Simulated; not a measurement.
# Ag2Te4Ga2, PBE: a self-consistent calculation at fixed positions

Program: an electronic-structure code (development build), plane waves with its own PAW datasets. The cell is strained, with displaced atoms. It was generated, and needn't be a real material.

## Input

Lengths are in Å, energies in eV and positions fractional. Keys for the starting density, mixing and convergence are left out.

```yaml
crystal:
  lattice:
    - [0.1095, 6.303936, 0.091774]
    - [6.320663, 0.1095, 0.101562]
    - [3.118656, 3.119585, -5.931274]
  atoms:
    - { symbol: Ag, position: [0.990159, 0.016717, 0.984656] }
    - { symbol: Ag, position: [0.750321, 0.252471, 0.496169] }
    - { symbol: Te, position: [0.38402, 0.370733, 0.744054] }
    - { symbol: Te, position: [0.627409, 0.118361, 0.28401] }
    - { symbol: Te, position: [0.885085, 0.858054, 0.761301] }
    - { symbol: Te, position: [0.147266, 0.627384, 0.245639] }
    - { symbol: Ga, position: [0.498585, 0.514231, 0.991153] }
    - { symbol: Ga, position: [0.256043, 0.722221, 0.505895] }
kpoints:
  mp_grid: { grid: [3, 3, 3], shift: [0.0, 0.5, 0.5] }
magnetization:
  spin_polarized: false
scf:
  occupations: { method: gaussian, width: 0.0403 }
  lower_state_search: "off"
hamiltonian:
  pseudopotentials: { kind: paw }
  xc: pbe
basis:
  ecutwfc: 420
```

## Result

- Free energy: -50668.2770 eV per cell, -6333.5346 eV per atom (its zero depends on the PAW datasets)
- Energy extrapolated to zero smearing: -50668.2770 eV per cell
- Valence electrons: 128
- k-points at the start of the run: 14
- Spin: not polarised

Electrons near each atom are the smooth valence density's integral over a sphere (radii in Å: Ag 1.40, Te 1.40, Ga 1.40). The spheres may overlap, only waves up to 11 Å⁻¹ are summed, and the values aren't ionic charges.

| Atom | Electrons |
|---|---|
| Ag 1 | 18.16 |
| Ag 2 | 18.27 |
| Te 3 | 14.23 |
| Te 4 | 14.20 |
| Te 5 | 14.19 |
| Te 6 | 14.21 |
| Ga 7 | 11.92 |
| Ga 8 | 11.99 |

Long-wave Fourier components of the smooth valence density, as the integral over the cell of the density times exp(-iG·r), in electrons:

| h k l | d, Å | Re | Im |
|---|---|---|---|
| 0 0 1 | 6.024 | -2.15 | 2.52 |
| 0 1 0 | 5.667 | 2.80 | -5.00 |
| 1 0 0 | 5.648 | 3.68 | 5.13 |
| 0 1 1 | 5.523 | 5.34 | 7.78 |
| 1 0 1 | 5.519 | 8.40 | -3.65 |
| 1 1 1 | 4.538 | -0.26 | -4.21 |
| 1 -1 0 | 4.386 | -0.12 | 4.77 |
| 1 1 0 | 3.701 | 49.8 | 43.6 |
| 1 1 2 | 3.552 | 41.7 | -38.5 |
| 1 -1 1 | 3.549 | 53.7 | 45.3 |
| 1 -1 -1 | 3.542 | 45.2 | -42.8 |
| 0 1 -1 | 3.438 | 5.43 | 6.46 |
| 1 0 -1 | 3.430 | 7.36 | -6.10 |
| 1 0 2 | 3.344 | -2.59 | 6.38 |

This state isn't known to be the ground state.
